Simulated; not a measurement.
# Co4Se8, PBEsol: a self-consistent calculation at fixed positions

Program: an electronic-structure code (development build), plane waves with its own PAW datasets. The cell is a known structure type with other elements put in, at an estimated volume. It was generated, and needn't be a real material.

## Input

Lengths are in Å, energies in eV and positions fractional. Keys for the starting density, mixing and convergence are left out.

```yaml
crystal:
  lattice:
    - [5.886443, 0.0, 0.0]
    - [0.0, 5.886443, 0.0]
    - [0.0, 0.0, 5.886443]
  atoms:
    - { symbol: Co, position: [0.0, 0.0, 0.0] }
    - { symbol: Co, position: [0.5, 0.0, 0.5] }
    - { symbol: Co, position: [0.5, 0.5, 0.0] }
    - { symbol: Co, position: [0.0, 0.5, 0.5] }
    - { symbol: Se, position: [0.37306, 0.37306, 0.37306] }
    - { symbol: Se, position: [0.12694, 0.62694, 0.87306] }
    - { symbol: Se, position: [0.87306, 0.12694, 0.62694] }
    - { symbol: Se, position: [0.62694, 0.87306, 0.12694] }
    - { symbol: Se, position: [0.62694, 0.62694, 0.62694] }
    - { symbol: Se, position: [0.87306, 0.37306, 0.12694] }
    - { symbol: Se, position: [0.12694, 0.87306, 0.37306] }
    - { symbol: Se, position: [0.37306, 0.12694, 0.87306] }
kpoints:
  mp_grid: { grid: [3, 3, 3], shift: [0.5, 0.5, 0.5] }
magnetization:
  spin_polarized: false
scf:
  occupations: { method: fermi_dirac, width: 0.1175 }
  lower_state_search: "off"
hamiltonian:
  pseudopotentials: { kind: paw }
  xc: pbesol
basis:
  ecutwfc: 420
```

## Result

- Free energy: -63769.8513 eV per cell, -5314.1543 eV per atom (its zero depends on the PAW datasets)
- Energy extrapolated to zero smearing: -63769.6168 eV per cell
- Valence electrons: 196
- k-points at the start of the run: 4
- Spin: not polarised

Electrons near each atom are the smooth valence density's integral over a sphere (radii in Å: Co 1.39, Se 1.40). The spheres may overlap, only waves up to 11 Å⁻¹ are summed, and the values aren't ionic charges.

| Atom | Electrons |
|---|---|
| Co 1 | 16.86 |
| Co 2 | 16.86 |
| Co 3 | 16.86 |
| Co 4 | 16.86 |
| Se 5 | 15.02 |
| Se 6 | 15.02 |
| Se 7 | 15.02 |
| Se 8 | 15.02 |
| Se 9 | 15.02 |
| Se 10 | 15.02 |
| Se 11 | 15.02 |
| Se 12 | 15.02 |

Long-wave Fourier components of the smooth valence density, as its integral over the cell times exp(-iG·r), in electrons:

| h k l | d, Å | Re | Im |
|---|---|---|---|
| 1 1 1 | 3.398 | 21.8 | 0.00 |
| 1 1 -1 | 3.398 | 21.8 | 0.00 |
| 1 -1 1 | 3.398 | 21.8 | 0.00 |
| 1 -1 -1 | 3.398 | 21.8 | 0.00 |
| 0 0 2 | 2.943 | 47.8 | 0.00 |
| 0 2 0 | 2.943 | 47.8 | 0.00 |
| 2 0 0 | 2.943 | 47.8 | 0.00 |
| 0 2 1 | 2.632 | 56.5 | 0.00 |
| 0 2 -1 | 2.632 | -56.5 | 0.00 |
| 1 0 2 | 2.632 | 56.5 | 0.00 |
| 1 0 -2 | 2.632 | -56.5 | 0.00 |
| 2 1 0 | 2.632 | 56.5 | 0.00 |
| 2 -1 0 | 2.632 | -56.5 | 0.00 |
| 1 1 2 | 2.403 | -36.8 | 0.00 |

This state isn't known to be the ground state.
